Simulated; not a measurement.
# K3Au3Sb2, a composed functional: a self-consistent calculation at fixed positions

Program: an electronic-structure code (development build), plane waves with its own PAW datasets. The cell is disordered. It was generated, and needn't be a real material.

## Input

Lengths are in Å, energies in eV and positions fractional. Keys for the starting density, mixing and convergence are left out.

```yaml
crystal:
  lattice:
    - [6.441322, 0.242097, 0.096775]
    - [0.267136, 6.126736, -0.461857]
    - [1.133608, 0.915747, 6.540403]
  atoms:
    - { symbol: K, position: [0.73073, 0.694807, 0.978181] }
    - { symbol: Au, position: [0.094875, 0.871797, 0.610744] }
    - { symbol: Au, position: [0.058785, 0.375826, 0.681255] }
    - { symbol: Au, position: [0.070164, 0.045637, 0.999337] }
    - { symbol: Sb, position: [0.497238, 0.966542, 0.373213] }
    - { symbol: Sb, position: [0.869487, 0.191916, 0.382967] }
    - { symbol: K, position: [0.520273, 0.229122, 0.798098] }
    - { symbol: K, position: [0.196648, 0.571071, 0.215144] }
kpoints:
  mp_grid: { grid: [3, 3, 3], shift: [0.5, 0.5, 0.5] }
magnetization:
  spin_polarized: false
scf:
  occupations: { method: fermi_dirac }
  lower_state_search: "off"
hamiltonian:
  pseudopotentials: { kind: paw }
  xc: { exchange: r2scan, correlation: pbe }
basis:
  ecutwfc: 500
```

## Result

- Free energy: -57110.6387 eV per cell, -7138.8298 eV per atom (its zero depends on the PAW datasets)
- Energy extrapolated to zero smearing: -57110.5962 eV per cell
- Valence electrons: 114
- k-points at the start of the run: 14
- Spin: not polarised

Electrons near each atom are the smooth valence density's integral over a sphere (radii in Å: K 1.40, Au 1.40, Sb 1.40). The spheres may overlap, only waves up to 11 Å⁻¹ are summed, and the values aren't ionic charges.

| Atom | Electrons |
|---|---|
| K 1 | 7.87 |
| Au 2 | 17.75 |
| Au 3 | 17.78 |
| Au 4 | 17.80 |
| Sb 5 | 13.03 |
| Sb 6 | 13.03 |
| K 7 | 7.86 |
| K 8 | 7.86 |

Long-wave Fourier components of the smooth valence density, as its integral over the cell times exp(-iG·r), in electrons:

| h k l | d, Å | Re | Im |
|---|---|---|---|
| 0 0 1 | 6.570 | -10.8 | 9.14 |
| 1 0 0 | 6.316 | 35.2 | -12.3 |
| 0 1 0 | 6.121 | 24.9 | -10.9 |
| 1 0 1 | 5.041 | 6.83 | 18.0 |
| 0 1 1 | 4.610 | 2.39 | -4.84 |
| 1 1 0 | 4.552 | 6.31 | -9.82 |
| 0 1 -1 | 4.358 | -8.18 | 10.2 |
| 1 -1 0 | 4.254 | -4.96 | 5.74 |
| 1 0 -1 | 4.184 | -9.62 | -13.7 |
| 1 1 1 | 4.091 | -0.69 | -7.94 |
| 1 -1 1 | 3.717 | 43.7 | 2.76 |
| 1 1 -1 | 3.469 | 0.80 | -0.78 |
| 1 -1 -1 | 3.440 | 13.5 | -16.6 |
| 0 0 2 | 3.285 | 3.19 | -0.89 |

This state isn't known to be the ground state.
